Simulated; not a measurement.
# Zr, PBE: a self-consistent calculation at fixed positions

Program: an electronic-structure code (development build), plane waves with its own PAW datasets. The system is an isolated atom, molecule or cluster in a periodic box.

## Input

Lengths are in Å, energies in eV and positions fractional. Keys for the starting density, mixing and convergence are left out.

```yaml
crystal:
  lattice:
    - [6.241491, 0.0, 0.0]
    - [0.0, 7.947023, 0.0]
    - [0.0, 0.0, 6.1412]
  atoms:
    - { symbol: Zr, position: [0.877533, 0.148957, 0.435262] }
kpoints:
  mp_grid: { grid: [1, 1, 1], shift: [0.0, 0.0, 0.0] }
magnetization:
  spin_polarized: false
scf:
  occupations: { method: fermi_dirac }
  lower_state_search: "off"
hamiltonian:
  pseudopotentials: { kind: paw }
  xc: pbe
basis:
  ecutwfc: 420
```

## Result

- Free energy: -4177.8462 eV per cell, -4177.8462 eV per atom (its zero depends on the PAW datasets)
- Energy extrapolated to zero smearing: -4177.6428 eV per cell
- Valence electrons: 12
- k-points at the start of the run: 1
- Spin: not polarised

Electrons near each atom are the smooth valence density's integral over a sphere (radii in Å: Zr 1.40). The spheres may overlap, only waves up to 11 Å⁻¹ are summed, and the values aren't ionic charges.

| Atom | Electrons |
|---|---|
| Zr 1 | 9.62 |

Long-wave Fourier components of the smooth valence density, as its integral over the cell times exp(-iG·r), in electrons:

| h k l | d, Å | Re | Im |
|---|---|---|---|
| 0 1 0 | 7.947 | 6.20 | -8.41 |
| 1 0 0 | 6.242 | 6.87 | 6.65 |
| 0 0 1 | 6.141 | -8.71 | -3.75 |
| 1 1 0 | 4.909 | 8.46 | -1.42 |
| 1 -1 0 | 4.909 | -1.15 | 8.50 |
| 0 1 1 | 4.859 | -7.35 | 4.30 |
| 0 1 -1 | 4.859 | -1.93 | 8.30 |
| 1 0 1 | 4.378 | -3.06 | -7.34 |
| 1 0 -1 | 4.378 | -7.43 | -2.82 |
| 0 2 0 | 3.974 | -2.27 | -7.32 |
| 1 1 1 | 3.834 | -7.04 | -1.73 |
| 1 1 -1 | 3.834 | -6.09 | 3.93 |
| 1 -1 1 | 3.834 | 3.74 | -6.22 |
| 1 -1 -1 | 3.834 | -1.95 | -6.98 |

This state isn't known to be the ground state.
